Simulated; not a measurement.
# Al2Au4Hg, revPBE with spin-orbit coupling: a self-consistent calculation at fixed positions

Program: an electronic-structure code (development build), plane waves with its own PAW datasets. The cell is a known structure type with other elements put in, at an estimated volume. It was generated, and needn't be a real material.

## Input

Lengths are in Å, energies in eV and positions fractional. Keys for the starting density, mixing and convergence are left out.

```yaml
crystal:
  lattice:
    - [0.0, 5.315916, 0.0]
    - [5.315916, 0.0, 0.0]
    - [2.657958, 2.657958, -5.361071]
  atoms:
    - { symbol: Al, position: [0.75, 0.25, 0.5] }
    - { symbol: Au, position: [0.375, 0.375, 0.75] }
    - { symbol: Au, position: [0.625, 0.125, 0.25] }
    - { symbol: Au, position: [0.875, 0.875, 0.75] }
    - { symbol: Au, position: [0.125, 0.625, 0.25] }
    - { symbol: Hg, position: [0.0, 0.0, 0.0] }
    - { symbol: Al, position: [0.5, 0.5, 0.0] }
kpoints:
  mp_grid: { grid: [4, 4, 4], shift: [0.0, 0.0, 0.5] }
magnetization:
  noncollinear: true
  spin_orbit: true
scf:
  occupations: { method: fermi_dirac }
hamiltonian:
  pseudopotentials: { kind: paw_fr }
  xc: revpbe
basis:
  ecutwfc: 420
```

## Result

- Free energy: -67724.7022 eV per cell, -9674.9575 eV per atom (its zero depends on the PAW datasets)
- Energy extrapolated to zero smearing: -67724.6668 eV per cell
- Valence electrons: 102
- k-points at the start of the run: 12
- Spin: spinor wavefunctions, with every site's spin moment under 0.01 μB

Electrons near each atom are the smooth valence density's integral over a sphere (radii in Å: Al 1.40, Au 1.40, Hg 1.40). The spheres may overlap, only waves up to 11 Å⁻¹ are summed, and the values aren't ionic charges.

| Atom | Electrons |
|---|---|
| Al 1 | 2.88 |
| Au 2 | 18.20 |
| Au 3 | 18.20 |
| Au 4 | 18.20 |
| Au 5 | 18.20 |
| Hg 6 | 19.57 |
| Al 7 | 2.89 |

Long-wave Fourier components of the smooth valence density, as its integral over the cell times exp(-iG·r), in electrons:

| h k l | d, Å | Re | Im |
|---|---|---|---|
| 0 0 1 | 5.361 | 17.0 | 0.00 |
| 0 1 0 | 4.763 | 14.7 | -1.61 |
| 0 1 1 | 4.763 | 14.7 | 1.61 |
| 1 0 0 | 4.763 | 14.7 | 1.61 |
| 1 0 1 | 4.763 | 14.7 | -1.61 |
| 1 1 1 | 3.759 | 14.6 | 0.00 |
| 1 -1 0 | 3.759 | 14.6 | 0.00 |
| 1 1 0 | 3.078 | 13.8 | 47.8 |
| 1 1 2 | 3.078 | 13.8 | -47.8 |
| 1 -1 1 | 3.078 | 13.8 | 47.8 |
| 1 -1 -1 | 3.078 | 13.8 | -47.8 |
| 0 1 2 | 2.966 | 12.0 | -0.34 |
| 0 1 -1 | 2.966 | 12.0 | 0.34 |
| 1 0 2 | 2.966 | 12.0 | 0.34 |

This state isn't known to be the ground state.
